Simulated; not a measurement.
# NBiCa3, a composed functional: a self-consistent calculation at fixed positions

Program: an electronic-structure code (development build), plane waves with its own PAW datasets. The cell is a known structure type with other elements put in, at an estimated volume, with no exact symmetry. It was generated, and needn't be a real material.

## Input

Lengths are in Å, energies in eV and positions fractional. Keys for the starting density, mixing and convergence are left out.

```yaml
crystal:
  lattice:
    - [4.86051372, 0.07116816, 0.11012428]
    - [0.07116816, 4.91476163, -0.0533551]
    - [0.11012428, -0.0533551, 5.08133679]
  atoms:
    - { symbol: "N", position: [0.544133, 0.528054, 0.473002] }
    - { symbol: Bi, position: [0.946843, 0.991265, 0.040565] }
    - { symbol: Ca, position: [0.051372, 0.515155, 0.500376] }
    - { symbol: Ca, position: [0.425605, 0.01826, 0.490768] }
    - { symbol: Ca, position: [0.501308, 0.494326, 0.964103] }
kpoints:
  mp_grid: { grid: [4, 4, 4], shift: [0.5, 0.0, 0.5] }
magnetization:
  spin_polarized: false
scf:
  occupations: { method: fermi_dirac }
  lower_state_search: "off"
hamiltonian:
  pseudopotentials: { kind: paw }
  xc: { exchange: rpw86, correlation: vwn5 }
basis:
  ecutwfc: 420
```

## Result

- Free energy: -18552.6008 eV per cell, -3710.5202 eV per atom (its zero depends on the PAW datasets)
- Energy extrapolated to zero smearing: -18552.6005 eV per cell
- Valence electrons: 50
- k-points at the start of the run: 32
- Spin: not polarised

Electrons near each atom are the smooth valence density's integral over a sphere (radii in Å: N 1.02, Bi 1.40, Ca 1.40). The spheres may overlap, only waves up to 11 Å⁻¹ are summed, and the values aren't ionic charges.

| Atom | Electrons |
|---|---|
| N 1 | 4.76 |
| Bi 2 | 13.05 |
| Ca 3 | 8.58 |
| Ca 4 | 8.54 |
| Ca 5 | 8.50 |

Long-wave Fourier components of the smooth valence density, as its integral over the cell times exp(-iG·r), in electrons:

| h k l | d, Å | Re | Im |
|---|---|---|---|
| 0 0 1 | 5.077 | -1.11 | -2.49 |
| 0 1 0 | 4.912 | -0.61 | 1.05 |
| 1 0 0 | 4.855 | -0.69 | -0.71 |
| 1 0 1 | 3.590 | 6.81 | 4.21 |
| 0 1 -1 | 3.570 | 6.73 | 3.20 |
| 1 1 0 | 3.506 | 6.93 | 2.28 |
| 0 1 1 | 3.491 | 7.07 | -3.77 |
| 1 0 -1 | 3.433 | 4.98 | 9.22 |
| 1 -1 0 | 3.403 | 7.67 | -0.21 |
| 1 1 1 | 2.907 | 19.6 | 3.34 |
| 1 -1 1 | 2.890 | 19.2 | 2.97 |
| 1 1 -1 | 2.863 | 18.7 | 4.82 |
| 1 -1 -1 | 2.767 | 17.7 | 4.58 |
| 0 0 2 | 2.538 | 22.5 | 0.54 |

This state isn't known to be the ground state.
